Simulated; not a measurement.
# Ga4Au4Ca3, a composed functional: a self-consistent calculation at fixed positions

Program: an electronic-structure code (development build), plane waves with its own PAW datasets. The cell is a crystal's, with a point defect. It was generated, and needn't be a real material.

## Input

Lengths are in Å, energies in eV and positions fractional. Keys for the starting density, mixing and convergence are left out.

```yaml
crystal:
  lattice:
    - [7.082187, 0.002178, 0.012223]
    - [0.001358, 4.440435, 0.013518]
    - [0.01298, 0.023015, 7.551546]
  atoms:
    - { symbol: Ga, position: [0.174362, 0.244228, 0.071994] }
    - { symbol: Ga, position: [0.326719, 0.755086, 0.57769] }
    - { symbol: Ga, position: [0.680852, 0.255105, 0.417244] }
    - { symbol: Ga, position: [0.81769, 0.758719, 0.916619] }
    - { symbol: Au, position: [0.288994, 0.244797, 0.411646] }
    - { symbol: Au, position: [0.209166, 0.753837, 0.908302] }
    - { symbol: Au, position: [0.789741, 0.257878, 0.096908] }
    - { symbol: Au, position: [0.705221, 0.757934, 0.590366] }
    - { symbol: Ca, position: [0.996265, 0.249764, 0.696871] }
    - { symbol: Ca, position: [0.508054, 0.272287, 0.795685] }
    - { symbol: Ca, position: [0.992403, 0.744281, 0.298577] }
kpoints:
  mp_grid: { grid: [3, 4, 3], shift: [0.0, 0.0, 0.5] }
magnetization:
  spin_polarized: false
scf:
  occupations: { method: cold, width: 0.0305 }
  lower_state_search: "off"
hamiltonian:
  pseudopotentials: { kind: paw }
  xc:
    exchange: { pbe: { weight: 1.0, kappa: 0.837, mu: 0.2289 } }
    correlation: lyp
basis:
  ecutwfc: 420
```

## Result

- Free energy: -73223.3796 eV per cell, -6656.6709 eV per atom (its zero depends on the PAW datasets)
- Energy extrapolated to zero smearing: -73223.3796 eV per cell
- Valence electrons: 158
- k-points at the start of the run: 19
- Spin: not polarised

Electrons near each atom are the smooth valence density's integral over a sphere (radii in Å: Ga 1.40, Au 1.40, Ca 1.40). The spheres may overlap, only waves up to 11 Å⁻¹ are summed, and the values aren't ionic charges.

| Atom | Electrons |
|---|---|
| Ga 1 | 12.14 |
| Ga 2 | 12.18 |
| Ga 3 | 12.14 |
| Ga 4 | 12.14 |
| Au 5 | 17.96 |
| Au 6 | 18.01 |
| Au 7 | 18.01 |
| Au 8 | 18.07 |
| Ca 9 | 8.56 |
| Ca 10 | 8.57 |
| Ca 11 | 8.56 |

Long-wave Fourier components of the smooth valence density, as its integral over the cell times exp(-iG·r), in electrons:

| h k l | d, Å | Re | Im |
|---|---|---|---|
| 0 0 1 | 7.551 | -3.46 | 8.50 |
| 1 0 0 | 7.082 | 8.15 | 1.43 |
| 1 0 1 | 5.175 | 24.8 | -8.20 |
| 1 0 -1 | 5.157 | 23.0 | 7.67 |
| 0 1 0 | 4.440 | 0.56 | -7.19 |
| 0 1 1 | 3.838 | -31.4 | -1.32 |
| 0 1 -1 | 3.817 | 30.1 | -2.28 |
| 0 0 2 | 3.776 | 28.2 | 3.89 |
| 1 1 0 | 3.763 | 0.90 | 3.94 |
| 1 -1 0 | 3.761 | 0.50 | -6.40 |
| 2 0 0 | 3.541 | -51.7 | -0.78 |
| 1 1 1 | 3.377 | 17.0 | 2.30 |
| 1 -1 -1 | 3.371 | -3.52 | -4.29 |
| 1 -1 1 | 3.362 | -17.5 | -0.84 |

This state isn't known to be the ground state.
